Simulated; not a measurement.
# Gd2Ni4, HSE06: a self-consistent calculation at fixed positions

Program: an electronic-structure code (development build), plane waves with its own PAW datasets. The cell is a known structure type with other elements put in, at an estimated volume. It was generated, and needn't be a real material.

## Input

Lengths are in Å, energies in eV and positions fractional. Keys for the starting density, mixing and convergence are left out.

```yaml
crystal:
  lattice:
    - [3.772177, 0.0, 0.0]
    - [1.886089, -7.41742, 0.0]
    - [0.0, 0.0, -3.643261]
  atoms:
    - { symbol: Gd, position: [0.10358, 0.79284, 0.75], spin: 7.0 }
    - { symbol: Gd, position: [0.89642, 0.20716, 0.25], spin: -7.0 }
    - { symbol: Ni, position: [0.7473, 0.5054, 0.75], spin: 2.0 }
    - { symbol: Ni, position: [0.2527, 0.4946, 0.25], spin: -2.0 }
    - { symbol: Ni, position: [0.44727, 0.10546, 0.75], spin: 2.0 }
    - { symbol: Ni, position: [0.55273, 0.89454, 0.25], spin: -2.0 }
kpoints:
  mp_grid: { grid: [3, 1, 3], shift: [0, 0, 0] }
magnetization:
  spin_polarized: true
scf:
  occupations: { method: fermi_dirac, width: 0.1303 }
hamiltonian:
  pseudopotentials: { kind: paw }
  xc: hse06
basis:
  ecutwfc: 420
```

## Result

The hybrid ran on the mesh above. Its free energy and density were then corrected to a 5×3×5 mesh, by adding the change that a PBE run showed between the two meshes.

- Free energy: -42021.0800 eV per cell, -7003.5133 eV per atom (its zero depends on the PAW datasets)
- Valence electrons: 108
- Spin: collinear
- Total spin moment of the cell: about -1.0 μB

Electrons near each atom are the smooth valence density's integral over a sphere (radii in Å: Gd 1.40, Ni 1.38). The spheres may overlap, only waves up to 11 Å⁻¹ are summed, and the values aren't ionic charges. The spin moments are the program's own, from other spheres that don't overlap.

| Atom | Electrons | Spin moment, μB |
|---|---|---|
| Gd 1 | 15.81 | 7.05 |
| Gd 2 | 15.81 | -7.04 |
| Ni 3 | 17.58 | -0.04 |
| Ni 4 | 17.39 | -1.02 |
| Ni 5 | 17.81 | 0.08 |
| Ni 6 | 17.81 | -0.07 |

Long-wave Fourier components of the smooth valence density, as its integral over the cell times exp(-iG·r), in electrons:

| h k l | d, Å | Re | Im |
|---|---|---|---|
| 0 1 0 | 7.417 | 1.35 | 0.00 |
| 0 2 0 | 3.709 | 16.1 | -0.01 |
| 1 0 0 | 3.656 | -9.52 | 0.12 |
| 1 1 0 | 3.656 | -9.49 | -0.12 |
| 0 0 1 | 3.643 | 0.00 | 0.11 |
| 0 1 1 | 3.270 | -4.91 | -0.11 |
| 0 1 -1 | 3.270 | 4.91 | 0.11 |
| 1 -1 0 | 2.999 | -21.3 | -0.11 |
| 1 2 0 | 2.999 | -21.3 | 0.12 |
| 0 2 1 | 2.599 | 16.9 | 0.10 |
| 0 2 -1 | 2.599 | -16.9 | -0.10 |
| 1 0 1 | 2.581 | -6.04 | 0.00 |
| 1 0 -1 | 2.581 | 6.04 | 0.00 |
| 1 1 1 | 2.581 | 6.02 | 0.00 |

A later search on this cell and these settings reached a state 4.0 meV per atom lower, so the state above isn't the ground state.
